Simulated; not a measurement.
# Au2Ho, PBE with spin-orbit coupling: a self-consistent calculation at fixed positions

Program: an electronic-structure code (development build), plane waves with its own PAW datasets. The cell matches entry 1510419 of the Crystallography Open Database, at 0.981 times its volume per atom.

## Input

Lengths are in Å, energies in eV and positions fractional. Keys for the starting density, mixing and convergence are left out.

```yaml
crystal:
  lattice:
    - [-1.82702797, 1.82702797, 4.44210771]
    - [1.82702797, -1.82702797, 4.44210771]
    - [1.82702797, 1.82702797, -4.44210771]
  atoms:
    - { symbol: Au, position: [0.333, 0.333, 0.0] }
    - { symbol: Au, position: [0.667, 0.667, 0.0] }
    - { symbol: Ho, position: [0.0, 0.0, 0.0], spin: 4, spin_axis: [0.26071, -0.83922, 0.47721] }
kpoints:
  mp_grid: { grid: [5, 5, 7], shift: [0.0, 0.0, 0.5] }
magnetization:
  noncollinear: true
  spin_orbit: true
scf:
  occupations: { method: fermi_dirac }
hamiltonian:
  pseudopotentials: { kind: paw_fr }
  xc: pbe
basis:
  ecutwfc: 420
```

## Result

- Free energy: -37708.3875 eV per cell, -12569.4625 eV per atom (its zero depends on the PAW datasets)
- Energy extrapolated to zero smearing: -37708.3354 eV per cell
- Valence electrons: 59
- k-points at the start of the run: 88
- Spin: spinor wavefunctions
- Total spin moment of the cell: about (0.0, -1.7, 3.0) μB

Electrons near each atom are the smooth valence density's integral over a sphere (radii in Å: Au 1.40, Ho 1.40). The spheres may overlap, only waves up to 11 Å⁻¹ are summed, and the values aren't ionic charges. The spin moments are the program's own, under a smooth weight round each atom that overlaps its neighbours', so an atom can show some of a neighbour's spin and they needn't add up to the total.

| Atom | Electrons | Spin moment (x, y, z), μB |
|---|---|---|
| Au 1 | 17.92 | 0.00, 0.00, 0.00 |
| Au 2 | 17.92 | 0.00, 0.00, 0.00 |
| Ho 3 | 18.97 | -0.04, -1.60, 2.92 |

Long-wave Fourier components of the smooth valence density, as its integral over the cell times exp(-iG·r), in electrons:

| h k l | d, Å | Re | Im |
|---|---|---|---|
| 1 1 -1 | 4.442 | 1.49 | 0.00 |
| 0 1 0 | 3.379 | 1.70 | 0.00 |
| 0 1 -1 | 3.379 | 1.70 | 0.00 |
| 1 0 0 | 3.379 | 1.70 | 0.00 |
| 1 0 -1 | 3.379 | 1.70 | 0.00 |
| 0 0 1 | 2.584 | 32.1 | 0.00 |
| 1 -1 0 | 2.584 | 32.1 | 0.00 |
| 1 2 -2 | 2.301 | 28.2 | 0.00 |
| 1 2 -1 | 2.301 | 28.2 | 0.00 |
| 2 1 -2 | 2.301 | 28.2 | 0.00 |
| 2 1 -1 | 2.301 | 28.2 | 0.00 |
| 0 2 -1 | 2.233 | 2.21 | 0.00 |
| 1 1 0 | 2.233 | 2.21 | 0.00 |
| 1 1 -2 | 2.233 | 2.22 | 0.00 |

This state isn't known to be the ground state. An open f shell has many self-consistent states, and a run often ends in a higher one.
